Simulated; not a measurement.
# N3Ca3B, PBE: a self-consistent calculation at fixed positions

Program: an electronic-structure code (development build), plane waves with its own PAW datasets. The cell is strained, with displaced atoms. It was generated, and needn't be a real material.

## Input

Lengths are in Å, energies in eV and positions fractional. Keys for the starting density, mixing and convergence are left out.

```yaml
crystal:
  lattice:
    - [3.59832, -0.012237, 0.01403]
    - [-0.012237, 3.657989, -0.014309]
    - [0.032466, -0.033112, 8.438877]
  atoms:
    - { symbol: "N", position: [0.027851, 0.021537, 0.36087] }
    - { symbol: "N", position: [0.965933, 0.002697, 0.675785] }
    - { symbol: Ca, position: [0.502516, 0.471804, 0.29343] }
    - { symbol: Ca, position: [0.438231, 0.528909, 0.705964] }
    - { symbol: "N", position: [0.507116, 0.485636, 0.989872] }
    - { symbol: Ca, position: [0.056225, 0.004162, 0.988951] }
    - { symbol: B, position: [0.051309, 0.970671, 0.501182] }
kpoints:
  mp_grid: { grid: [5, 5, 2], shift: [0.0, 0.5, 0.0] }
magnetization:
  spin_polarized: false
scf:
  occupations: { method: fermi_dirac }
  lower_state_search: "off"
hamiltonian:
  pseudopotentials: { kind: paw }
  xc: pbe
basis:
  ecutwfc: 420
```

## Result

- Free energy: -6764.0635 eV per cell, -966.2948 eV per atom (its zero depends on the PAW datasets)
- Energy extrapolated to zero smearing: -6764.0528 eV per cell
- Valence electrons: 48
- k-points at the start of the run: 26
- Spin: not polarised

Electrons near each atom are the smooth valence density's integral over a sphere (radii in Å: N 1.02, Ca 1.40, B 1.15). The spheres may overlap, only waves up to 11 Å⁻¹ are summed, and the values aren't ionic charges.

| Atom | Electrons |
|---|---|
| N 1 | 5.25 |
| N 2 | 4.89 |
| Ca 3 | 8.48 |
| Ca 4 | 8.58 |
| N 5 | 4.65 |
| Ca 6 | 8.54 |
| B 7 | 4.51 |

Long-wave Fourier components of the smooth valence density, as the integral over the cell of the density times exp(-iG·r), in electrons:

| h k l | d, Å | Re | Im |
|---|---|---|---|
| 0 0 1 | 8.438 | 1.20 | 1.65 |
| 0 0 2 | 4.219 | -2.08 | 2.18 |
| 0 1 0 | 3.658 | -0.70 | -0.82 |
| 1 0 0 | 3.598 | -1.01 | -4.79 |
| 0 1 -1 | 3.366 | 2.30 | -1.10 |
| 0 1 1 | 3.347 | -2.58 | 0.25 |
| 1 0 1 | 3.319 | 0.73 | 0.23 |
| 1 0 -1 | 3.301 | -1.68 | -1.80 |
| 0 0 3 | 2.813 | 21.6 | -0.53 |
| 0 1 -2 | 2.775 | 8.07 | -1.14 |
| 0 1 2 | 2.753 | 10.9 | 0.85 |
| 1 0 2 | 2.748 | 9.20 | 0.11 |
| 1 0 -2 | 2.727 | 8.60 | -1.44 |
| 1 -1 0 | 2.574 | 23.4 | -0.18 |

This state isn't known to be the ground state.
